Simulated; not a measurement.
# CuF3Rb, r2SCAN +U with spin-orbit coupling: a self-consistent calculation at fixed positions

Program: an electronic-structure code (development build), plane waves with its own PAW datasets. The cell is a known structure type with other elements put in, at an estimated volume. It was generated, and needn't be a real material.

## Input

Lengths are in Å, energies in eV and positions fractional. Keys for the starting density, mixing and convergence are left out.

```yaml
crystal:
  lattice:
    - [4.02899964, 0.0, 0.0]
    - [0.0, 4.02899964, 0.0]
    - [0.0, 0.0, 4.02899964]
  atoms:
    - { symbol: Cu, position: [0.0, 0.0, 0.0] }
    - { symbol: F, position: [0.5, 0.0, 0.0] }
    - { symbol: F, position: [0.0, 0.5, 0.0] }
    - { symbol: F, position: [0.0, 0.0, 0.5] }
    - { symbol: Rb, position: [0.5, 0.5, 0.5] }
kpoints:
  mp_grid: { grid: [5, 5, 5], shift: [0.5, 0.5, 0.5] }
magnetization:
  noncollinear: true
  spin_orbit: true
scf:
  occupations: { method: fermi_dirac }
hamiltonian:
  pseudopotentials: { kind: paw_fr }
  xc: r2scan
  hubbard:
    projectors: all-electron-ortho-atomic
    sites: [{ species: Cu, l: d, u: 5.59, j: 0.58 }]
basis:
  ecutwfc: 500
```

## Result

- Free energy: -12334.1065 eV per cell, -2466.8213 eV per atom (its zero depends on the PAW datasets)
- Energy extrapolated to zero smearing: -12334.0746 eV per cell
- Valence electrons: 49
- k-points at the start of the run: 10
- Spin: spinor wavefunctions, with every site's spin moment under 0.01 μB

Electrons near each atom are the smooth valence density's integral over a sphere (radii in Å: Cu 1.40, F 0.96, Rb 1.40). The spheres may overlap, only waves up to 11 Å⁻¹ are summed, and the values aren't ionic charges.

| Atom | Electrons |
|---|---|
| Cu 1 | 18.74 |
| F 2 | 6.74 |
| F 3 | 6.74 |
| F 4 | 6.74 |
| Rb 5 | 7.44 |

Eigenvalues of the Hubbard occupation matrices (spin and orbital together):

- Cu 1 3d: 0.85 0.85 0.85 0.85 1.00 1.00 1.00 1.00 1.00 1.00

Long-wave Fourier components of the smooth valence density, as its integral over the cell times exp(-iG·r), in electrons:

| h k l | d, Å | Re | Im |
|---|---|---|---|
| 0 0 1 | 4.029 | 16.5 | 0.00 |
| 0 1 0 | 4.029 | 16.5 | 0.00 |
| 1 0 0 | 4.029 | 16.5 | 0.00 |
| 0 1 1 | 2.849 | 12.7 | 0.00 |
| 0 1 -1 | 2.849 | 12.7 | 0.00 |
| 1 0 1 | 2.849 | 12.7 | 0.00 |
| 1 0 -1 | 2.849 | 12.7 | 0.00 |
| 1 1 0 | 2.849 | 12.7 | 0.00 |
| 1 -1 0 | 2.849 | 12.7 | 0.00 |
| 1 1 1 | 2.326 | -3.90 | 0.00 |
| 1 1 -1 | 2.326 | -3.90 | 0.00 |
| 1 -1 1 | 2.326 | -3.90 | 0.00 |
| 1 -1 -1 | 2.326 | -3.90 | 0.00 |
| 0 0 2 | 2.014 | 25.5 | 0.00 |

A later search on this cell and these settings reached a state 156 meV per atom lower, so the state above isn't the ground state.
